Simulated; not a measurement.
# ClBi2O4Tb, a composed functional: a self-consistent calculation at fixed positions

Program: an electronic-structure code (development build), plane waves with its own PAW datasets. The cell is a known structure type with other elements put in, at an estimated volume. It was generated, and needn't be a real material.

## Input

Lengths are in Å, energies in eV and positions fractional. Keys for the starting density, mixing and convergence are left out.

```yaml
crystal:
  lattice:
    - [3.88813291, 0.0, 0.0]
    - [0.0, 3.88813291, 0.0]
    - [0.0, 0.0, 8.99723071]
  atoms:
    - { symbol: Cl, position: [0.0, 0.0, 0.5] }
    - { symbol: Bi, position: [0.5, 0.5, 0.7194] }
    - { symbol: Bi, position: [0.5, 0.5, 0.2806] }
    - { symbol: O, position: [0.5, 0.0, 0.847] }
    - { symbol: O, position: [0.0, 0.5, 0.847] }
    - { symbol: O, position: [0.5, 0.0, 0.153] }
    - { symbol: O, position: [0.0, 0.5, 0.153] }
    - { symbol: Tb, position: [0.0, 0.0, 0.0] }
kpoints:
  mp_grid: { grid: [5, 5, 2], shift: [0.0, 0.0, 0.0] }
magnetization:
  spin_polarized: false
scf:
  occupations: { method: fermi_dirac }
  lower_state_search: standard
hamiltonian:
  pseudopotentials: { kind: paw }
  xc: { exchange: r2scan, correlation: pbe }
basis:
  ecutwfc: 500
```

## Result

- Free energy: -38134.0668 eV per cell, -4766.7584 eV per atom (its zero depends on the PAW datasets)
- Energy extrapolated to zero smearing: -38134.0667 eV per cell
- Valence electrons: 80
- k-points at the start of the run: 26 (the crystal's symmetry wasn't imposed)
- Spin: not polarised

Electrons near each atom are the smooth valence density's integral over a sphere (radii in Å: Cl 1.28, Bi 1.40, O 0.95, Tb 1.40). The spheres may overlap, only waves up to 11 Å⁻¹ are summed, and the values aren't ionic charges.

| Atom | Electrons |
|---|---|
| Cl 1 | 6.22 |
| Bi 2 | 12.63 |
| Bi 3 | 12.63 |
| O 4 | 5.74 |
| O 5 | 5.73 |
| O 6 | 5.74 |
| O 7 | 5.73 |
| Tb 8 | 16.77 |

Long-wave Fourier components of the smooth valence density, as its integral over the cell times exp(-iG·r), in electrons:

| h k l | d, Å | Re | Im |
|---|---|---|---|
| 0 0 1 | 8.997 | 19.3 | 0.00 |
| 0 0 2 | 4.499 | -7.42 | 0.00 |
| 0 1 0 | 3.888 | -1.06 | 0.00 |
| 1 0 0 | 3.888 | -1.06 | 0.00 |
| 0 1 1 | 3.569 | 12.3 | 0.00 |
| 0 1 -1 | 3.569 | 12.3 | 0.00 |
| 1 0 1 | 3.569 | 12.3 | 0.00 |
| 1 0 -1 | 3.569 | 12.3 | 0.00 |
| 0 0 3 | 2.999 | -1.02 | 0.00 |
| 0 1 2 | 2.942 | 29.0 | 0.00 |
| 0 1 -2 | 2.942 | 29.0 | 0.00 |
| 1 0 2 | 2.942 | 29.0 | 0.00 |
| 1 0 -2 | 2.942 | 29.0 | 0.00 |
| 1 1 0 | 2.749 | 10.9 | 0.00 |

This state isn't known to be the ground state.
